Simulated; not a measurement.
# Al3LaPd2, r2SCAN: a self-consistent calculation at fixed positions

Program: an electronic-structure code (development build), plane waves with its own PAW datasets. The cell is a known structure type with other elements put in, then strained and with its atoms displaced. It was generated, and needn't be a real material.

## Input

Lengths are in Å, energies in eV and positions fractional. Keys for the starting density, mixing and convergence are left out.

```yaml
crystal:
  lattice:
    - [5.262972, -0.065524, 0.007187]
    - [-2.688231, 4.74633, 0.000306]
    - [0.005553, 0.003479, 4.199645]
  atoms:
    - { symbol: Al, position: [0.494254, 0.987553, 0.490865] }
    - { symbol: Al, position: [0.471375, 0.47996, 0.51153] }
    - { symbol: Al, position: [0.977817, 0.45409, 0.478271] }
    - { symbol: La, position: [0.011471, 0.988483, 0.96982] }
    - { symbol: Pd, position: [0.343102, 0.682546, 0.037489] }
    - { symbol: Pd, position: [0.668757, 0.350106, 0.967537] }
kpoints:
  mp_grid: { grid: [4, 4, 4], shift: [0.5, 0.5, 0.0] }
magnetization:
  spin_polarized: false
scf:
  occupations: { method: cold, width: 0.043 }
  lower_state_search: "off"
hamiltonian:
  pseudopotentials: { kind: paw }
  xc: r2scan
basis:
  ecutwfc: 500
```

## Result

- Free energy: -21861.9437 eV per cell, -3643.6573 eV per atom (its zero depends on the PAW datasets)
- Energy extrapolated to zero smearing: -21861.9435 eV per cell
- Valence electrons: 56
- k-points at the start of the run: 32
- Spin: not polarised

Electrons near each atom are the smooth valence density's integral over a sphere (radii in Å: Al 1.40, La 1.40, Pd 1.40). The spheres may overlap, only waves up to 11 Å⁻¹ are summed, and the values aren't ionic charges.

| Atom | Electrons |
|---|---|
| Al 1 | 2.42 |
| Al 2 | 2.43 |
| Al 3 | 2.45 |
| La 4 | 8.28 |
| Pd 5 | 17.61 |
| Pd 6 | 17.60 |

Long-wave Fourier components of the smooth valence density, as the integral over the cell of the density times exp(-iG·r), in electrons:

| h k l | d, Å | Re | Im |
|---|---|---|---|
| 0 1 0 | 4.713 | -9.50 | 1.48 |
| 1 -1 0 | 4.643 | -8.85 | -1.52 |
| 1 0 0 | 4.547 | -10.1 | -0.05 |
| 0 0 1 | 4.200 | 30.1 | 0.57 |
| 0 1 1 | 3.138 | -2.46 | 2.23 |
| 0 1 -1 | 3.133 | -11.5 | 1.20 |
| 1 -1 1 | 3.117 | -1.67 | -0.14 |
| 1 -1 -1 | 3.112 | -11.2 | -3.03 |
| 1 0 1 | 3.090 | -11.9 | 1.35 |
| 1 0 -1 | 3.080 | -3.07 | -0.76 |
| 1 -2 0 | 2.727 | 24.0 | 2.85 |
| 1 1 0 | 2.669 | 23.7 | -3.04 |
| 2 -1 0 | 2.631 | 23.5 | -0.14 |
| 0 2 0 | 2.356 | -6.54 | 2.22 |

This state isn't known to be the ground state.
